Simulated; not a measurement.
# Ba2Co4O4, PBE: a self-consistent calculation at fixed positions

Program: an electronic-structure code (development build), plane waves with its own PAW datasets. The cell is a known structure type with other elements put in, then strained and with its atoms displaced. It was generated, and needn't be a real material.

## Input

Lengths are in Å, energies in eV and positions fractional. Keys for the starting density, mixing and convergence are left out.

```yaml
crystal:
  lattice:
    - [0.018107, 5.554769, -0.012638]
    - [5.595384, 0.018107, -0.037904]
    - [2.840078, 2.797552, -4.94251]
  atoms:
    - { symbol: Ba, position: [0.88024, 0.12298, 0.738545] }
    - { symbol: Ba, position: [0.112982, 0.862632, 0.262667] }
    - { symbol: Co, position: [0.510007, 0.520598, 0.997474] }
    - { symbol: Co, position: [0.491197, 0.018925, 0.499569] }
    - { symbol: Co, position: [0.001651, 0.498519, 0.993936] }
    - { symbol: Co, position: [0.504424, 0.513696, 0.489373] }
    - { symbol: O, position: [0.378952, 0.146602, 0.728134] }
    - { symbol: O, position: [0.118088, 0.396301, 0.227295] }
    - { symbol: O, position: [0.615697, 0.88284, 0.27084] }
    - { symbol: O, position: [0.861804, 0.628802, 0.767908] }
kpoints:
  mp_grid: { grid: [4, 4, 4], shift: [0.0, 0.5, 0.0] }
magnetization:
  spin_polarized: false
scf:
  occupations: { method: fermi_dirac }
  lower_state_search: "off"
hamiltonian:
  pseudopotentials: { kind: paw }
  xc: pbe
basis:
  ecutwfc: 420
```

## Result

- Free energy: -34673.3593 eV per cell, -3467.3359 eV per atom (its zero depends on the PAW datasets)
- Energy extrapolated to zero smearing: -34673.1252 eV per cell
- Valence electrons: 112
- k-points at the start of the run: 32
- Spin: not polarised

Electrons near each atom are the smooth valence density's integral over a sphere (radii in Å: Ba 1.40, Co 1.39, O 0.95). The spheres may overlap, only waves up to 11 Å⁻¹ are summed, and the values aren't ionic charges.

| Atom | Electrons |
|---|---|
| Ba 1 | 7.44 |
| Ba 2 | 7.44 |
| Co 3 | 17.14 |
| Co 4 | 17.22 |
| Co 5 | 17.35 |
| Co 6 | 17.16 |
| O 7 | 5.74 |
| O 8 | 5.74 |
| O 9 | 5.73 |
| O 10 | 5.79 |

Long-wave Fourier components of the smooth valence density, as its integral over the cell times exp(-iG·r), in electrons:

| h k l | d, Å | Re | Im |
|---|---|---|---|
| 0 0 1 | 4.917 | -1.02 | -0.24 |
| 0 1 1 | 4.891 | -22.4 | 2.73 |
| 1 0 1 | 4.846 | 22.3 | 2.05 |
| 0 1 0 | 4.835 | -21.9 | 1.66 |
| 1 0 0 | 4.827 | -20.9 | 0.90 |
| 1 1 1 | 3.955 | -0.14 | -3.23 |
| 1 -1 0 | 3.929 | 0.06 | -0.44 |
| 1 1 2 | 3.101 | 10.4 | -2.95 |
| 1 -1 -1 | 3.079 | -10.8 | 1.44 |
| 1 1 0 | 3.063 | -11.1 | -1.77 |
| 1 -1 1 | 3.060 | 10.3 | 4.05 |
| 0 1 2 | 2.845 | -31.6 | -1.61 |
| 1 0 2 | 2.829 | -30.7 | -1.46 |
| 1 0 -1 | 2.817 | 29.7 | 0.23 |

This state isn't known to be the ground state.
